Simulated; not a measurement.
# Sb2Na6, r2SCAN: a self-consistent calculation at fixed positions

Program: an electronic-structure code (development build), plane waves with its own PAW datasets. The cell is strained, with displaced atoms. It was generated, and needn't be a real material.

## Input

Lengths are in Å, energies in eV and positions fractional. Keys for the starting density, mixing and convergence are left out.

```yaml
crystal:
  lattice:
    - [5.374745, 0.006871, -0.005315]
    - [-2.681422, 4.63588, 0.005095]
    - [-0.009426, 0.00499, 9.538401]
  atoms:
    - { symbol: Sb, position: [0.347368, 0.669303, 0.248235] }
    - { symbol: Sb, position: [0.688205, 0.352522, 0.737685] }
    - { symbol: Na, position: [0.014484, 0.999997, 0.254779] }
    - { symbol: Na, position: [0.005861, 0.025233, 0.739736] }
    - { symbol: Na, position: [0.348747, 0.686998, 0.583447] }
    - { symbol: Na, position: [0.67894, 0.326303, 0.095986] }
    - { symbol: Na, position: [0.324107, 0.66345, 0.916908] }
    - { symbol: Na, position: [0.644959, 0.3207, 0.42177] }
kpoints:
  mp_grid: { grid: [4, 4, 2], shift: [0.0, 0.0, 0.5] }
magnetization:
  spin_polarized: false
scf:
  occupations: { method: fermi_dirac, width: 0.0588 }
  lower_state_search: "off"
hamiltonian:
  pseudopotentials: { kind: paw }
  xc: r2scan
basis:
  ecutwfc: 500
```

## Result

- Free energy: -21934.4269 eV per cell, -2741.8034 eV per atom (its zero depends on the PAW datasets)
- Energy extrapolated to zero smearing: -21934.4269 eV per cell
- Valence electrons: 84
- k-points at the start of the run: 16
- Spin: not polarised

Electrons near each atom are the smooth valence density's integral over a sphere (radii in Å: Sb 1.40, Na 1.40). The spheres may overlap, only waves up to 11 Å⁻¹ are summed, and the values aren't ionic charges.

| Atom | Electrons |
|---|---|
| Sb 1 | 13.15 |
| Sb 2 | 13.15 |
| Na 3 | 8.28 |
| Na 4 | 8.28 |
| Na 5 | 8.23 |
| Na 6 | 8.21 |
| Na 7 | 8.21 |
| Na 8 | 8.24 |

Long-wave Fourier components of the smooth valence density, as the integral over the cell of the density times exp(-iG·r), in electrons:

| h k l | d, Å | Re | Im |
|---|---|---|---|
| 0 0 1 | 9.538 | -2.25 | -0.39 |
| 0 0 2 | 4.769 | -24.8 | -3.49 |
| 1 0 0 | 4.656 | -12.1 | 0.21 |
| 1 -1 0 | 4.646 | -12.3 | 0.77 |
| 0 1 0 | 4.639 | -11.6 | -0.39 |
| 1 0 -1 | 4.186 | 9.00 | -3.44 |
| 1 0 1 | 4.182 | -5.44 | 1.34 |
| 1 -1 -1 | 4.180 | -6.57 | 2.47 |
| 0 1 1 | 4.174 | 5.50 | -0.34 |
| 1 -1 1 | 4.173 | 4.42 | 1.06 |
| 0 1 -1 | 4.170 | -7.65 | 2.23 |
| 1 0 -2 | 3.334 | -14.6 | -0.96 |
| 1 -1 -2 | 3.332 | -10.6 | -1.88 |
| 1 0 2 | 3.330 | -8.67 | -0.42 |

This state isn't known to be the ground state.
